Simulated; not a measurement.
# Pt4As8, a composed functional: a self-consistent calculation at fixed positions

Program: an electronic-structure code (development build), plane waves with its own PAW datasets. The cell matches entry 5910039 of the Crystallography Open Database, at 0.982 times its volume per atom.

## Input

Lengths are in Å, energies in eV and positions fractional. Keys for the starting density, mixing and convergence are left out.

```yaml
crystal:
  lattice:
    - [5.91318197, 0.0, 0.0]
    - [0.0, 5.91318197, 0.0]
    - [0.0, 0.0, 5.91318197]
  atoms:
    - { symbol: Pt, position: [0.0, 0.0, 0.0] }
    - { symbol: Pt, position: [0.5, 0.0, 0.5] }
    - { symbol: Pt, position: [0.5, 0.5, 0.0] }
    - { symbol: Pt, position: [0.0, 0.5, 0.5] }
    - { symbol: As, position: [0.39, 0.39, 0.39] }
    - { symbol: As, position: [0.11, 0.61, 0.89] }
    - { symbol: As, position: [0.89, 0.11, 0.61] }
    - { symbol: As, position: [0.61, 0.89, 0.11] }
    - { symbol: As, position: [0.61, 0.61, 0.61] }
    - { symbol: As, position: [0.89, 0.39, 0.11] }
    - { symbol: As, position: [0.11, 0.89, 0.39] }
    - { symbol: As, position: [0.39, 0.11, 0.89] }
kpoints:
  mp_grid: { grid: [3, 3, 3], shift: [0.5, 0.5, 0.5] }
magnetization:
  spin_polarized: false
scf:
  occupations: { method: gaussian, width: 0.0279 }
  lower_state_search: "off"
hamiltonian:
  pseudopotentials: { kind: paw }
  xc: { exchange: { slater: 0.57, b88: 0.43 }, correlation: vwn5 }
basis:
  ecutwfc: 420
```

## Result

- Free energy: -88332.4089 eV per cell, -7361.0341 eV per atom (its zero depends on the PAW datasets)
- Energy extrapolated to zero smearing: -88332.4089 eV per cell
- Valence electrons: 192
- k-points at the start of the run: 4
- Spin: not polarised

Electrons near each atom are the smooth valence density's integral over a sphere (radii in Å: Pt 1.40, As 1.40). The spheres may overlap, only waves up to 11 Å⁻¹ are summed, and the values aren't ionic charges.

| Atom | Electrons |
|---|---|
| Pt 1 | 17.34 |
| Pt 2 | 17.34 |
| Pt 3 | 17.34 |
| Pt 4 | 17.34 |
| As 5 | 14.47 |
| As 6 | 14.47 |
| As 7 | 14.47 |
| As 8 | 14.47 |
| As 9 | 14.47 |
| As 10 | 14.47 |
| As 11 | 14.47 |
| As 12 | 14.47 |

Long-wave Fourier components of the smooth valence density, as its integral over the cell times exp(-iG·r), in electrons:

| h k l | d, Å | Re | Im |
|---|---|---|---|
| 1 1 1 | 3.414 | 8.59 | 0.00 |
| 1 1 -1 | 3.414 | 8.59 | 0.00 |
| 1 -1 1 | 3.414 | 8.59 | 0.00 |
| 1 -1 -1 | 3.414 | 8.59 | 0.00 |
| 0 0 2 | 2.957 | 57.8 | 0.00 |
| 0 2 0 | 2.957 | 57.8 | 0.00 |
| 2 0 0 | 2.957 | 57.8 | 0.00 |
| 0 2 1 | 2.644 | 46.0 | 0.00 |
| 0 2 -1 | 2.644 | -46.0 | 0.00 |
| 1 0 2 | 2.644 | 46.0 | 0.00 |
| 1 0 -2 | 2.644 | -46.0 | 0.00 |
| 2 1 0 | 2.644 | 46.0 | 0.00 |
| 2 -1 0 | 2.644 | -46.0 | 0.00 |
| 1 1 2 | 2.414 | -33.0 | 0.00 |

This state isn't known to be the ground state.
